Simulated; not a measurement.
# Si2Ho, PBE: a self-consistent calculation at fixed positions

Program: an electronic-structure code (development build), plane waves with its own PAW datasets. The cell is strained, with displaced atoms. It was generated, and needn't be a real material.

## Input

Lengths are in Å, energies in eV and positions fractional. Keys for the starting density, mixing and convergence are left out.

```yaml
crystal:
  lattice:
    - [1.902866, 3.303473, -0.028516]
    - [-1.99266, 3.355316, -0.064309]
    - [0.038523, -0.057679, 4.035278]
  atoms:
    - { symbol: Si, position: [0.342952, 0.327146, 0.519966] }
    - { symbol: Si, position: [0.702781, 0.666763, 0.550242] }
    - { symbol: Ho, position: [0.025645, 0.965301, 0.00243], spin: 4, spin_axis: [1.0, 0.0, 0.0] }
kpoints:
  mp_grid: { grid: [5, 5, 5], shift: [0.5, 0.0, 0.5] }
magnetization:
  noncollinear: true
  spin_orbit: false
  spin_spiral: { q: [0.0, 0.0, 0.0] }
scf:
  occupations: { method: gaussian, width: 0.0558 }
hamiltonian:
  pseudopotentials: { kind: paw }
  xc: pbe
basis:
  ecutwfc: 420
```

## Result

- Free energy: -12592.0274 eV per cell, -4197.3425 eV per atom (its zero depends on the PAW datasets)
- Energy extrapolated to zero smearing: -12592.0248 eV per cell
- Valence electrons: 29
- k-points at the start of the run: 63
- Spin: spinor wavefunctions

Electrons near each atom are the smooth valence density's integral over a sphere (radii in Å: Si 1.40, Ho 1.40). The spheres may overlap, only waves up to 11 Å⁻¹ are summed, and the values aren't ionic charges. The spin moments are the program's own, under a smooth weight round each atom that overlaps its neighbours', so an atom can show some of a neighbour's spin and they needn't add up to the total. Each is in the spiral's frame at its atom.

| Atom | Electrons | Spin moment (x, y, z), μB |
|---|---|---|
| Si 1 | 3.90 | -0.06, 0.00, 0.00 |
| Si 2 | 3.93 | -0.06, 0.00, 0.00 |
| Ho 3 | 19.06 | 3.38, 0.00, 0.00 |

Long-wave Fourier components of the smooth valence density, as its integral over the cell times exp(-iG·r), in electrons:

| h k l | d, Å | Re | Im |
|---|---|---|---|
| 0 0 1 | 4.034 | 12.2 | 0.66 |
| 0 1 0 | 3.400 | 12.9 | 3.17 |
| 1 1 0 | 3.328 | 12.7 | 1.06 |
| 1 0 0 | 3.323 | 13.1 | -2.15 |
| 0 1 -1 | 2.639 | 12.8 | 3.03 |
| 1 1 -1 | 2.603 | 12.8 | 0.94 |
| 1 0 1 | 2.567 | 12.1 | -2.23 |
| 1 0 -1 | 2.563 | 12.4 | -1.69 |
| 0 1 1 | 2.562 | 12.2 | 2.31 |
| 1 1 1 | 2.532 | 12.6 | 0.21 |
| 0 0 2 | 2.017 | 9.48 | -0.36 |
| 1 2 0 | 1.950 | 8.67 | 2.45 |
| 1 -1 0 | 1.947 | 8.33 | -3.33 |
| 2 1 0 | 1.906 | 8.58 | -0.88 |

A later search on this cell and these settings reached a state 3.3 meV per atom lower, so the state above isn't the ground state. An open f shell has many self-consistent states, and a run often ends in a higher one.
